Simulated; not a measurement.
# AlCdCl3, a composed functional: a self-consistent calculation at fixed positions

Program: an electronic-structure code (development build), plane waves with its own PAW datasets. The cell is a known structure type with other elements put in, at an estimated volume. It was generated, and needn't be a real material.

## Input

Lengths are in Å, energies in eV and positions fractional. Keys for the starting density, mixing and convergence are left out.

```yaml
crystal:
  lattice:
    - [4.793369, 0.0, 0.0]
    - [0.0, 4.793369, 0.0]
    - [0.0, 0.0, 4.793369]
  atoms:
    - { symbol: Al, position: [0.0, 0.0, 0.0] }
    - { symbol: Cd, position: [0.5, 0.5, 0.5] }
    - { symbol: Cl, position: [0.0, 0.5, 0.5] }
    - { symbol: Cl, position: [0.5, 0.0, 0.5] }
    - { symbol: Cl, position: [0.5, 0.5, 0.0] }
kpoints:
  mp_grid: { grid: [4, 4, 4], shift: [0.0, 0.0, 0.0] }
magnetization:
  spin_polarized: false
scf:
  occupations: { method: gaussian, width: 0.0299 }
  lower_state_search: "off"
hamiltonian:
  pseudopotentials: { kind: paw }
  xc:
    exchange: { pbe: { weight: 1.0, kappa: 1.008, mu: 0.1399 } }
    correlation: { pbe: { weight: 1.0, beta: 0.048 } }
basis:
  ecutwfc: 420
```

## Result

- Free energy: -11923.5570 eV per cell, -2384.7114 eV per atom (its zero depends on the PAW datasets)
- Energy extrapolated to zero smearing: -11923.5570 eV per cell
- Valence electrons: 44
- k-points at the start of the run: 10
- Spin: not polarised

Electrons near each atom are the smooth valence density's integral over a sphere (radii in Å: Al 1.40, Cd 1.40, Cl 1.28). The spheres may overlap, only waves up to 11 Å⁻¹ are summed, and the values aren't ionic charges.

| Atom | Electrons |
|---|---|
| Al 1 | 1.45 |
| Cd 2 | 19.11 |
| Cl 3 | 6.32 |
| Cl 4 | 6.32 |
| Cl 5 | 6.32 |

Long-wave Fourier components of the smooth valence density, as its integral over the cell times exp(-iG·r), in electrons:

| h k l | d, Å | Re | Im |
|---|---|---|---|
| 0 0 1 | 4.793 | -20.7 | 0.00 |
| 0 1 0 | 4.793 | -20.7 | 0.00 |
| 1 0 0 | 4.793 | -20.7 | 0.00 |
| 0 1 1 | 3.389 | 11.0 | 0.00 |
| 0 1 -1 | 3.389 | 11.0 | 0.00 |
| 1 0 1 | 3.389 | 11.0 | 0.00 |
| 1 0 -1 | 3.389 | 11.0 | 0.00 |
| 1 1 0 | 3.389 | 11.0 | 0.00 |
| 1 -1 0 | 3.389 | 11.0 | 0.00 |
| 1 1 1 | 2.768 | -3.10 | 0.00 |
| 1 1 -1 | 2.768 | -3.10 | 0.00 |
| 1 -1 1 | 2.768 | -3.10 | 0.00 |
| 1 -1 -1 | 2.768 | -3.10 | 0.00 |
| 0 0 2 | 2.397 | 18.4 | 0.00 |

This state isn't known to be the ground state.
